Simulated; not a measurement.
# Ti2Gd2B2, PBEsol: a self-consistent calculation at fixed positions

Program: an electronic-structure code (development build), plane waves with its own PAW datasets. The cell is a known structure type with other elements put in, then strained and with its atoms displaced. It was generated, and needn't be a real material.

## Input

Lengths are in Å, energies in eV and positions fractional. Keys for the starting density, mixing and convergence are left out.

```yaml
crystal:
  lattice:
    - [3.929571, 0.03006, 0.016805]
    - [0.03006, 3.823563, -0.013929]
    - [0.031733, -0.026302, 7.149616]
  atoms:
    - { symbol: Ti, position: [0.742323, 0.238912, 0.002417] }
    - { symbol: Ti, position: [0.243617, 0.745921, 0.00692] }
    - { symbol: Gd, position: [0.254084, 0.250883, 0.654189] }
    - { symbol: Gd, position: [0.731024, 0.749849, 0.344899] }
    - { symbol: B, position: [0.248995, 0.245485, 0.253183] }
    - { symbol: B, position: [0.748187, 0.740694, 0.745851] }
kpoints:
  mp_grid: { grid: [5, 5, 3], shift: [0.0, 0.5, 0.5] }
magnetization:
  spin_polarized: false
scf:
  occupations: { method: fermi_dirac }
  lower_state_search: "off"
hamiltonian:
  pseudopotentials: { kind: paw }
  xc: pbesol
basis:
  ecutwfc: 420
```

## Result

- Free energy: -23695.4651 eV per cell, -3949.2442 eV per atom (its zero depends on the PAW datasets)
- Energy extrapolated to zero smearing: -23694.6633 eV per cell
- Valence electrons: 66
- k-points at the start of the run: 38
- Spin: not polarised

Electrons near each atom are the smooth valence density's integral over a sphere (radii in Å: Ti 1.40, Gd 1.40, B 1.15). The spheres may overlap, only waves up to 11 Å⁻¹ are summed, and the values aren't ionic charges.

| Atom | Electrons |
|---|---|
| Ti 1 | 10.93 |
| Ti 2 | 10.93 |
| Gd 3 | 15.91 |
| Gd 4 | 15.93 |
| B 5 | 2.50 |
| B 6 | 2.47 |

Long-wave Fourier components of the smooth valence density, as its integral over the cell times exp(-iG·r), in electrons:

| h k l | d, Å | Re | Im |
|---|---|---|---|
| 0 0 1 | 7.149 | 3.45 | -0.69 |
| 1 0 0 | 3.929 | -1.94 | -0.09 |
| 0 1 0 | 3.823 | 0.24 | 0.02 |
| 0 0 2 | 3.575 | 3.99 | -1.06 |
| 1 0 1 | 3.456 | 16.6 | 0.97 |
| 1 0 -1 | 3.431 | -14.7 | -0.78 |
| 0 1 -1 | 3.382 | -15.6 | 0.25 |
| 0 1 1 | 3.361 | 16.4 | -0.14 |
| 1 1 0 | 2.762 | -8.35 | 0.25 |
| 1 -1 0 | 2.719 | 8.11 | 0.90 |
| 1 0 2 | 2.656 | -17.2 | -0.87 |
| 1 0 -2 | 2.633 | 17.9 | 0.76 |
| 0 1 -2 | 2.621 | 17.1 | -0.15 |
| 0 1 2 | 2.602 | -16.3 | -0.05 |

This state isn't known to be the ground state.
